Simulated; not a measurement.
# V8H4, r2SCAN: a self-consistent calculation at fixed positions

Program: an electronic-structure code (development build), plane waves with its own PAW datasets. The cell is a slab in vacuum. It was generated, and needn't be a real material.

## Input

Lengths are in Å, energies in eV and positions fractional. Keys for the starting density, mixing and convergence are left out.

```yaml
crystal:
  lattice:
    - [2.742777, 0.0, 0.0]
    - [0.993153, -2.531453, 0.0]
    - [0.0, 0.0, 29.782973]
  atoms:
    - { symbol: V, position: [0.020123, 0.145912, 0.113018] }
    - { symbol: V, position: [0.072602, 0.24665, 0.261658] }
    - { symbol: V, position: [0.137336, 0.462762, 0.422603] }
    - { symbol: V, position: [0.11193, 0.629208, 0.569759] }
    - { symbol: V, position: [0.511587, 0.578427, 0.034066] }
    - { symbol: V, position: [0.530032, 0.751868, 0.188374] }
    - { symbol: V, position: [0.568245, 0.894658, 0.348046] }
    - { symbol: V, position: [0.554546, 0.048698, 0.499801] }
    - { symbol: H, position: [0.767208, 0.83346, 0.072918] }
    - { symbol: H, position: [0.709817, 0.007807, 0.225758] }
    - { symbol: H, position: [0.905142, 0.162658, 0.381825] }
    - { symbol: H, position: [0.81197, 0.390986, 0.534857] }
kpoints:
  mp_grid: { grid: [7, 7, 1], shift: [0.5, 0.5, 0.0] }
magnetization:
  spin_polarized: false
scf:
  occupations: { method: cold, width: 0.1147 }
  lower_state_search: "off"
hamiltonian:
  pseudopotentials: { kind: paw }
  xc: r2scan
basis:
  ecutwfc: 500
```

## Result

- Free energy: -23397.1807 eV per cell, -1949.7651 eV per atom (its zero depends on the PAW datasets)
- Energy extrapolated to zero smearing: -23397.1846 eV per cell
- Valence electrons: 108
- k-points at the start of the run: 25
- Spin: not polarised

Electrons near each atom are the smooth valence density's integral over a sphere (radii in Å: V 1.40, H 0.66). The spheres may overlap, only waves up to 11 Å⁻¹ are summed, and the values aren't ionic charges.

| Atom | Electrons |
|---|---|
| V 1 | 12.26 |
| V 2 | 12.25 |
| V 3 | 12.31 |
| V 4 | 12.33 |
| V 5 | 12.16 |
| V 6 | 12.51 |
| V 7 | 12.28 |
| V 8 | 12.42 |
| H 9 | 0.76 |
| H 10 | 0.84 |
| H 11 | 0.77 |
| H 12 | 0.81 |

Long-wave Fourier components of the smooth valence density, as its integral over the cell times exp(-iG·r), in electrons:

| h k l | d, Å | Re | Im |
|---|---|---|---|
| 0 0 1 | 29.783 | -17.8 | -49.0 |
| 0 0 2 | 14.892 | 16.2 | -12.6 |
| 0 0 3 | 9.928 | -10.8 | -4.93 |
| 0 0 4 | 7.446 | 4.42 | -13.0 |
| 0 0 5 | 5.957 | 5.01 | 1.10 |
| 0 0 6 | 4.964 | -5.30 | -15.1 |
| 0 0 7 | 4.255 | 2.58 | 0.60 |
| 0 0 8 | 3.723 | 0.56 | -2.63 |
| 0 0 9 | 3.309 | 3.47 | -11.9 |
| 0 0 10 | 2.978 | -0.79 | -3.14 |
| 0 0 11 | 2.708 | -1.96 | -5.80 |
| 1 0 0 | 2.553 | -3.22 | -4.94 |
| 1 0 1 | 2.544 | -3.35 | 7.63 |
| 1 0 -1 | 2.544 | -4.00 | 3.00 |

This state isn't known to be the ground state.
